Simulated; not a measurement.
# Pd3Bi, PBE: a self-consistent calculation at fixed positions

Program: an electronic-structure code (development build), plane waves with its own PAW datasets. The cell is a known structure type with other elements put in, then strained and with its atoms displaced. It was generated, and needn't be a real material.

## Input

Lengths are in Å, energies in eV and positions fractional. Keys for the starting density, mixing and convergence are left out.

```yaml
crystal:
  lattice:
    - [4.185919, -0.016526, 0.020195]
    - [-0.016526, 4.077861, 0.064212]
    - [0.020195, 0.064212, 4.175845]
  atoms:
    - { symbol: Pd, position: [0.531711, 0.479924, 0.042315] }
    - { symbol: Pd, position: [0.048839, 0.575367, 0.494059] }
    - { symbol: Pd, position: [0.553923, 0.041697, 0.518925] }
    - { symbol: Bi, position: [0.051076, 0.01196, 0.997062] }
kpoints:
  mp_grid: { grid: [4, 5, 4], shift: [0.0, 0.0, 0.0] }
magnetization:
  spin_polarized: false
scf:
  occupations: { method: fermi_dirac }
  lower_state_search: "off"
hamiltonian:
  pseudopotentials: { kind: paw }
  xc: pbe
basis:
  ecutwfc: 420
```

## Result

- Free energy: -33315.7550 eV per cell, -8328.9387 eV per atom (its zero depends on the PAW datasets)
- Energy extrapolated to zero smearing: -33315.7065 eV per cell
- Valence electrons: 69
- k-points at the start of the run: 42
- Spin: not polarised

Electrons near each atom are the smooth valence density's integral over a sphere (radii in Å: Pd 1.40, Bi 1.40). The spheres may overlap, only waves up to 11 Å⁻¹ are summed, and the values aren't ionic charges.

| Atom | Electrons |
|---|---|
| Pd 1 | 17.29 |
| Pd 2 | 17.30 |
| Pd 3 | 17.27 |
| Bi 4 | 12.88 |

Long-wave Fourier components of the smooth valence density, as its integral over the cell times exp(-iG·r), in electrons:

| h k l | d, Å | Re | Im |
|---|---|---|---|
| 1 0 0 | 4.186 | -3.99 | -0.03 |
| 0 0 1 | 4.174 | -4.28 | -2.39 |
| 0 1 0 | 4.076 | -2.73 | 0.25 |
| 1 0 1 | 2.970 | -3.69 | 0.82 |
| 0 1 1 | 2.963 | -3.94 | 0.55 |
| 1 0 -1 | 2.941 | -3.79 | -1.96 |
| 1 -1 0 | 2.932 | -4.40 | -6.57 |
| 1 1 0 | 2.908 | 0.93 | 10.7 |
| 0 1 -1 | 2.872 | -4.26 | -8.95 |
| 1 1 1 | 2.420 | 28.7 | -18.0 |
| 1 -1 -1 | 2.417 | 34.1 | -0.50 |
| 1 -1 1 | 2.382 | 31.7 | -6.42 |
| 1 1 -1 | 2.354 | 28.7 | -11.5 |
| 2 0 0 | 2.093 | 23.8 | -15.4 |

This state isn't known to be the ground state.
